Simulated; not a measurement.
# N3Ca3B, PBE: a self-consistent calculation at fixed positions

Program: an electronic-structure code (development build), plane waves with its own PAW datasets. The cell is strained, with displaced atoms. It was generated, and needn't be a real material.

## Input

Lengths are in Å, energies in eV and positions fractional. Keys for the starting density, mixing and convergence are left out.

```yaml
crystal:
  lattice:
    - [3.602582, 0.012129, 0.004037]
    - [0.012129, 3.658208, -0.032923]
    - [0.009341, -0.076186, 8.516163]
  atoms:
    - { symbol: "N", position: [0.997505, 0.003052, 0.336691] }
    - { symbol: "N", position: [0.998583, 0.004814, 0.666952] }
    - { symbol: Ca, position: [0.502144, 0.501113, 0.2795] }
    - { symbol: Ca, position: [0.494842, 0.498672, 0.723209] }
    - { symbol: "N", position: [0.50726, 0.492085, 0.00199] }
    - { symbol: Ca, position: [0.001371, 0.001855, 0.000896] }
    - { symbol: B, position: [0.001934, 0.996454, 0.502909] }
kpoints:
  mp_grid: { grid: [5, 5, 2], shift: [0.0, 0.0, 0.0] }
magnetization:
  spin_polarized: false
scf:
  occupations: { method: fermi_dirac }
  lower_state_search: "off"
hamiltonian:
  pseudopotentials: { kind: paw }
  xc: pbe
basis:
  ecutwfc: 420
```

## Result

- Free energy: -6765.7177 eV per cell, -966.5311 eV per atom (its zero depends on the PAW datasets)
- Energy extrapolated to zero smearing: -6765.7131 eV per cell
- Valence electrons: 48
- k-points at the start of the run: 26
- Spin: not polarised

Electrons near each atom are the smooth valence density's integral over a sphere (radii in Å: N 1.02, Ca 1.40, B 1.15). The spheres may overlap, only waves up to 11 Å⁻¹ are summed, and the values aren't ionic charges.

| Atom | Electrons |
|---|---|
| N 1 | 4.97 |
| N 2 | 4.99 |
| Ca 3 | 8.53 |
| Ca 4 | 8.53 |
| N 5 | 4.70 |
| Ca 6 | 8.51 |
| B 7 | 3.97 |

Long-wave Fourier components of the smooth valence density, as the integral over the cell of the density times exp(-iG·r), in electrons:

| h k l | d, Å | Re | Im |
|---|---|---|---|
| 0 0 1 | 8.515 | 3.31 | 0.01 |
| 0 0 2 | 4.258 | -4.06 | 0.07 |
| 0 1 0 | 3.658 | -0.94 | -0.46 |
| 1 0 0 | 3.603 | -0.94 | 0.09 |
| 0 1 -1 | 3.383 | -1.16 | -0.27 |
| 0 1 1 | 3.339 | -0.87 | -0.13 |
| 1 0 1 | 3.321 | -0.69 | 0.19 |
| 1 0 -1 | 3.315 | -1.29 | 0.04 |
| 0 0 3 | 2.838 | 20.1 | -0.53 |
| 0 1 -2 | 2.799 | 10.0 | 0.00 |
| 1 0 2 | 2.753 | 9.74 | 0.03 |
| 0 1 2 | 2.750 | 9.78 | -0.24 |
| 1 0 -2 | 2.747 | 9.92 | 0.27 |
| 1 1 0 | 2.575 | 24.7 | -0.05 |

This state isn't known to be the ground state.
